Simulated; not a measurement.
# Co2Mo4Zn8, PBEsol: a self-consistent calculation at fixed positions

Program: an electronic-structure code (development build), plane waves with its own PAW datasets. The cell is a known structure type with other elements put in, at an estimated volume. It was generated, and needn't be a real material.

## Input

Lengths are in Å, energies in eV and positions fractional. Keys for the starting density, mixing and convergence are left out.

```yaml
crystal:
  lattice:
    - [0.0, 4.715166, 4.715166]
    - [4.715166, 0.0, 4.715166]
    - [4.715166, 4.715166, 0.0]
  atoms:
    - { symbol: Co, position: [0.125, 0.125, 0.125] }
    - { symbol: Co, position: [0.875, 0.875, 0.875] }
    - { symbol: Mo, position: [0.5, 0.5, 0.5] }
    - { symbol: Mo, position: [0.0, 0.5, 0.5] }
    - { symbol: Mo, position: [0.5, 0.5, 0.0] }
    - { symbol: Mo, position: [0.5, 0.0, 0.5] }
    - { symbol: Zn, position: [0.261, 0.261, 0.261] }
    - { symbol: Zn, position: [0.283, 0.739, 0.739] }
    - { symbol: Zn, position: [0.261, 0.261, 0.717] }
    - { symbol: Zn, position: [0.739, 0.283, 0.739] }
    - { symbol: Zn, position: [0.717, 0.261, 0.261] }
    - { symbol: Zn, position: [0.739, 0.739, 0.739] }
    - { symbol: Zn, position: [0.261, 0.717, 0.261] }
    - { symbol: Zn, position: [0.739, 0.739, 0.283] }
kpoints:
  mp_grid: { grid: [4, 4, 4], shift: [0.0, 0.0, 0.0] }
magnetization:
  spin_polarized: false
scf:
  occupations: { method: fermi_dirac }
  lower_state_search: "off"
hamiltonian:
  pseudopotentials: { kind: paw }
  xc: pbesol
basis:
  ecutwfc: 420
```

## Result

- Free energy: -55995.4694 eV per cell, -3999.6764 eV per atom (its zero depends on the PAW datasets)
- Energy extrapolated to zero smearing: -55995.1917 eV per cell
- Valence electrons: 186
- k-points at the start of the run: 8
- Spin: not polarised

Electrons near each atom are the smooth valence density's integral over a sphere (radii in Å: Co 1.39, Mo 1.40, Zn 1.40). The spheres may overlap, only waves up to 11 Å⁻¹ are summed, and the values aren't ionic charges.

| Atom | Electrons |
|---|---|
| Co 1 | 16.68 |
| Co 2 | 16.68 |
| Mo 3 | 13.35 |
| Mo 4 | 13.35 |
| Mo 5 | 13.35 |
| Mo 6 | 13.35 |
| Zn 7 | 12.22 |
| Zn 8 | 12.22 |
| Zn 9 | 12.22 |
| Zn 10 | 12.22 |
| Zn 11 | 12.22 |
| Zn 12 | 12.22 |
| Zn 13 | 12.22 |
| Zn 14 | 12.22 |

Long-wave Fourier components of the smooth valence density, as its integral over the cell times exp(-iG·r), in electrons:

| h k l | d, Å | Re | Im |
|---|---|---|---|
| 0 0 1 | 5.445 | -10.0 | 0.00 |
| 0 1 0 | 5.445 | -10.0 | 0.00 |
| 1 0 0 | 5.445 | -10.0 | 0.00 |
| 1 1 1 | 5.445 | 10.0 | 0.00 |
| 0 1 -1 | 3.334 | 27.8 | 0.00 |
| 1 0 -1 | 3.334 | 27.8 | 0.00 |
| 1 1 2 | 3.334 | -27.8 | 0.00 |
| 1 -1 0 | 3.334 | 27.8 | 0.00 |
| 1 2 1 | 3.334 | -27.8 | 0.00 |
| 2 1 1 | 3.334 | -27.8 | 0.00 |
| 0 1 2 | 2.843 | -29.5 | 0.00 |
| 0 2 1 | 2.843 | -29.5 | 0.00 |
| 1 0 2 | 2.843 | -29.5 | 0.00 |
| 1 1 -1 | 2.843 | 29.5 | 0.00 |

This state isn't known to be the ground state.
